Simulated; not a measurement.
# Lu3Mg3ZnAgF3, r2SCAN: a self-consistent calculation at fixed positions

Program: an electronic-structure code (development build), plane waves with its own PAW datasets. The cell is a stack of two films. It was generated, and needn't be a real material.

## Input

Lengths are in Å, energies in eV and positions fractional. Keys for the starting density, mixing and convergence are left out.

```yaml
crystal:
  lattice:
    - [3.858294, -0.020688, 0.013264]
    - [0.020688, -3.707806, 0.028364]
    - [0.053359, -0.114105, 15.50247]
  atoms:
    - { symbol: Lu, position: [0.066684, 0.962496, 0.18199] }
    - { symbol: Lu, position: [0.043917, 0.94985, 0.411478] }
    - { symbol: Lu, position: [0.046815, 0.070159, 0.614243] }
    - { symbol: Mg, position: [0.522892, 0.543229, 0.052992] }
    - { symbol: Mg, position: [0.491767, 0.505794, 0.29214] }
    - { symbol: Mg, position: [0.510551, 0.512256, 0.506872] }
    - { symbol: Zn, position: [0.379204, 0.61424, 0.760878] }
    - { symbol: Ag, position: [0.914005, 0.080033, 0.899306] }
    - { symbol: F, position: [0.322158, 0.551488, 0.889132] }
    - { symbol: F, position: [0.398973, 0.08443, 0.764362] }
    - { symbol: F, position: [0.899259, 0.637919, 0.782387] }
kpoints:
  mp_grid: { grid: [5, 5, 2], shift: [0.0, 0.5, 0.5] }
magnetization:
  spin_polarized: false
scf:
  occupations: { method: fermi_dirac }
  lower_state_search: "off"
hamiltonian:
  pseudopotentials: { kind: paw }
  xc: r2scan
basis:
  ecutwfc: 500
```

## Result

- Free energy: -63368.5632 eV per cell, -5760.7785 eV per atom (its zero depends on the PAW datasets)
- Energy extrapolated to zero smearing: -63368.4812 eV per cell
- Valence electrons: 157
- k-points at the start of the run: 25
- Spin: not polarised

Electrons near each atom are the smooth valence density's integral over a sphere (radii in Å: Lu 1.40, Mg 1.40, Zn 1.40, Ag 1.40, F 0.96). The spheres may overlap, only waves up to 11 Å⁻¹ are summed, and the values aren't ionic charges.

| Atom | Electrons |
|---|---|
| Lu 1 | 22.76 |
| Lu 2 | 22.87 |
| Lu 3 | 22.77 |
| Mg 4 | 8.72 |
| Mg 5 | 9.02 |
| Mg 6 | 9.13 |
| Zn 7 | 12.37 |
| Ag 8 | 17.79 |
| F 9 | 6.72 |
| F 10 | 6.83 |
| F 11 | 6.78 |

Long-wave Fourier components of the smooth valence density, as its integral over the cell times exp(-iG·r), in electrons:

| h k l | d, Å | Re | Im |
|---|---|---|---|
| 0 0 1 | 15.501 | -9.05 | 9.53 |
| 0 0 2 | 7.750 | -10.6 | 7.51 |
| 0 0 3 | 5.167 | -20.6 | 2.21 |
| 0 0 4 | 3.875 | -18.6 | 15.0 |
| 1 0 0 | 3.858 | 34.5 | -22.1 |
| 1 0 1 | 3.750 | -12.2 | 2.77 |
| 1 0 -1 | 3.738 | -10.8 | 13.0 |
| 0 1 0 | 3.707 | 32.1 | 7.89 |
| 0 1 1 | 3.618 | -4.08 | -6.27 |
| 0 1 -1 | 3.594 | -21.3 | 8.47 |
| 1 0 2 | 3.463 | -4.72 | 7.49 |
| 1 0 -2 | 3.445 | 9.47 | 15.0 |
| 0 1 2 | 3.364 | -6.27 | -16.3 |
| 0 1 -2 | 3.325 | 5.53 | 0.07 |

This state isn't known to be the ground state.
